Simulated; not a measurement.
# Ga4Hf4, PBE: a self-consistent calculation at fixed positions

Program: an electronic-structure code (development build), plane waves with its own PAW datasets. The cell is a known structure type with other elements put in, at an estimated volume. It was generated, and needn't be a real material.

## Input

Lengths are in Å, energies in eV and positions fractional. Keys for the starting density, mixing and convergence are left out.

```yaml
crystal:
  lattice:
    - [7.011564, 0.0, 0.0]
    - [0.0, 3.839109, 0.0]
    - [0.0, 0.0, 5.315924]
  atoms:
    - { symbol: Ga, position: [0.04, 0.25, 0.63] }
    - { symbol: Ga, position: [0.46, 0.75, 0.13] }
    - { symbol: Ga, position: [0.54, 0.25, 0.87] }
    - { symbol: Ga, position: [0.96, 0.75, 0.37] }
    - { symbol: Hf, position: [0.178, 0.25, 0.124] }
    - { symbol: Hf, position: [0.322, 0.75, 0.624] }
    - { symbol: Hf, position: [0.678, 0.25, 0.376] }
    - { symbol: Hf, position: [0.822, 0.75, 0.876] }
kpoints:
  mp_grid: { grid: [3, 5, 4], shift: [0.0, 0.0, 0.5] }
magnetization:
  spin_polarized: false
scf:
  occupations: { method: fermi_dirac }
  lower_state_search: "off"
hamiltonian:
  pseudopotentials: { kind: paw }
  xc: pbe
basis:
  ecutwfc: 420
```

## Result

- Free energy: -78021.3348 eV per cell, -9752.6668 eV per atom (its zero depends on the PAW datasets)
- Energy extrapolated to zero smearing: -78021.2690 eV per cell
- Valence electrons: 156
- k-points at the start of the run: 12
- Spin: not polarised

Electrons near each atom are the smooth valence density's integral over a sphere (radii in Å: Ga 1.40, Hf 1.40). The spheres may overlap, only waves up to 11 Å⁻¹ are summed, and the values aren't ionic charges.

| Atom | Electrons |
|---|---|
| Ga 1 | 12.65 |
| Ga 2 | 12.65 |
| Ga 3 | 12.65 |
| Ga 4 | 12.65 |
| Hf 5 | 23.98 |
| Hf 6 | 23.98 |
| Hf 7 | 23.98 |
| Hf 8 | 23.98 |

Long-wave Fourier components of the smooth valence density, as its integral over the cell times exp(-iG·r), in electrons:

| h k l | d, Å | Re | Im |
|---|---|---|---|
| 1 0 1 | 4.236 | -2.30 | 0.00 |
| 1 0 -1 | 4.236 | -2.30 | 0.00 |
| 2 0 0 | 3.506 | -12.6 | 0.00 |
| 0 1 1 | 3.112 | -22.8 | 0.00 |
| 0 1 -1 | 3.112 | 22.8 | 0.00 |
| 2 0 1 | 2.927 | -25.0 | 0.00 |
| 2 0 -1 | 2.927 | 25.0 | 0.00 |
| 1 1 1 | 2.845 | -36.7 | 0.00 |
| 1 1 -1 | 2.845 | -36.7 | 0.00 |
| 1 -1 1 | 2.845 | 36.7 | 0.00 |
| 1 -1 -1 | 2.845 | 36.7 | 0.00 |
| 0 0 2 | 2.658 | -1.38 | 0.00 |
| 2 1 0 | 2.589 | -64.9 | 0.00 |
| 2 -1 0 | 2.589 | 64.9 | 0.00 |

This state isn't known to be the ground state.
